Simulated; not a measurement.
# Pd2Ge8Cs6, r2SCAN: a self-consistent calculation at fixed positions

Program: an electronic-structure code (development build), plane waves with its own PAW datasets. The cell is a slab in vacuum. It was generated, and needn't be a real material.

## Input

Lengths are in Å, energies in eV and positions fractional. Keys for the starting density, mixing and convergence are left out.

```yaml
crystal:
  lattice:
    - [12.236199, 0.0, 0.0]
    - [-0.060787, -6.806884, 0.0]
    - [0.0, 0.0, 22.49342206]
  atoms:
    - { symbol: Pd, position: [0.74386, 0.24779, 0.47578674], spin: 1.0 }
    - { symbol: Pd, position: [0.247539, 0.736378, 0.58316], spin: 1.0 }
    - { symbol: Ge, position: [0.261635, 0.554197, 0.4138617] }
    - { symbol: Ge, position: [0.246504, 0.949469, 0.41121473] }
    - { symbol: Ge, position: [0.744476, 0.054986, 0.37939682] }
    - { symbol: Ge, position: [0.748941, 0.44537, 0.37788826] }
    - { symbol: Cs, position: [0.253281, 0.256789, 0.55103062] }
    - { symbol: Cs, position: [0.749864, 0.750725, 0.50909876] }
    - { symbol: Cs, position: [0.014784, 0.255997, 0.44116928] }
    - { symbol: Cs, position: [0.487536, 0.250596, 0.43701374] }
    - { symbol: Cs, position: [0.985304, 0.751079, 0.62163598] }
    - { symbol: Cs, position: [0.517514, 0.756188, 0.62211175] }
    - { symbol: Ge, position: [0.642844, 0.253243, 0.57480378] }
    - { symbol: Ge, position: [0.859778, 0.267535, 0.57748596] }
    - { symbol: Ge, position: [0.359076, 0.735506, 0.48831655] }
    - { symbol: Ge, position: [0.135023, 0.75648, 0.48469005] }
kpoints:
  mp_grid: { grid: [2, 3, 1], shift: [0.5, 0.5, 0.0] }
magnetization:
  spin_polarized: true
scf:
  occupations: { method: fermi_dirac, width: 0.0142 }
hamiltonian:
  pseudopotentials: { kind: paw }
  xc: r2scan
efield:
  axis: 3
  dipole_correction: true
basis:
  ecutwfc: 500
```

## Result

- Free energy: -82507.1124 eV per cell, -5156.6945 eV per atom (its zero depends on the PAW datasets)
- Energy extrapolated to zero smearing: -82507.1102 eV per cell
- Valence electrons: 202
- k-points at the start of the run: 3
- Spin: collinear

Electrons near each atom are the smooth valence density's integral over a sphere (radii in Å: Pd 1.40, Ge 1.40, Cs 1.40). The spheres may overlap, only waves up to 11 Å⁻¹ are summed, and the values aren't ionic charges. The spin moments are the program's own, from other spheres that don't overlap.

| Atom | Electrons | Spin moment, μB |
|---|---|---|
| Pd 1 | 17.38 | 0.00 |
| Pd 2 | 17.30 | -0.04 |
| Ge 3 | 12.87 | -0.08 |
| Ge 4 | 12.80 | -0.11 |
| Ge 5 | 12.64 | 0.01 |
| Ge 6 | 12.62 | 0.04 |
| Cs 7 | 6.69 | -0.01 |
| Cs 8 | 6.70 | 0.00 |
| Cs 9 | 6.72 | -0.01 |
| Cs 10 | 6.72 | -0.01 |
| Cs 11 | 6.69 | 0.01 |
| Cs 12 | 6.69 | -0.02 |
| Ge 13 | 12.73 | -0.14 |
| Ge 14 | 12.68 | 0.19 |
| Ge 15 | 12.98 | -0.04 |
| Ge 16 | 12.91 | -0.01 |

Long-wave Fourier components of the smooth valence density, as its integral over the cell times exp(-iG·r), in electrons:

| h k l | d, Å | Re | Im |
|---|---|---|---|
| 0 0 1 | 22.493 | -175 | -8.36 |
| 1 0 0 | 12.236 | -1.28 | 0.68 |
| 0 0 2 | 11.247 | 109 | 12.9 |
| 1 0 1 | 10.748 | 5.83 | 4.15 |
| 1 0 -1 | 10.748 | -3.74 | 1.96 |
| 1 0 2 | 8.280 | -4.02 | -12.4 |
| 1 0 -2 | 8.280 | 3.07 | -9.16 |
| 0 0 3 | 7.498 | -32.5 | -11.7 |
| 0 1 0 | 6.807 | -3.69 | -0.63 |
| 0 1 1 | 6.515 | -7.55 | -0.36 |
| 0 1 -1 | 6.515 | 14.3 | 2.41 |
| 1 0 3 | 6.393 | -4.93 | 16.3 |
| 1 0 -3 | 6.393 | 4.76 | 13.7 |
| 2 0 0 | 6.118 | -79.4 | -1.75 |

This state isn't known to be the ground state.
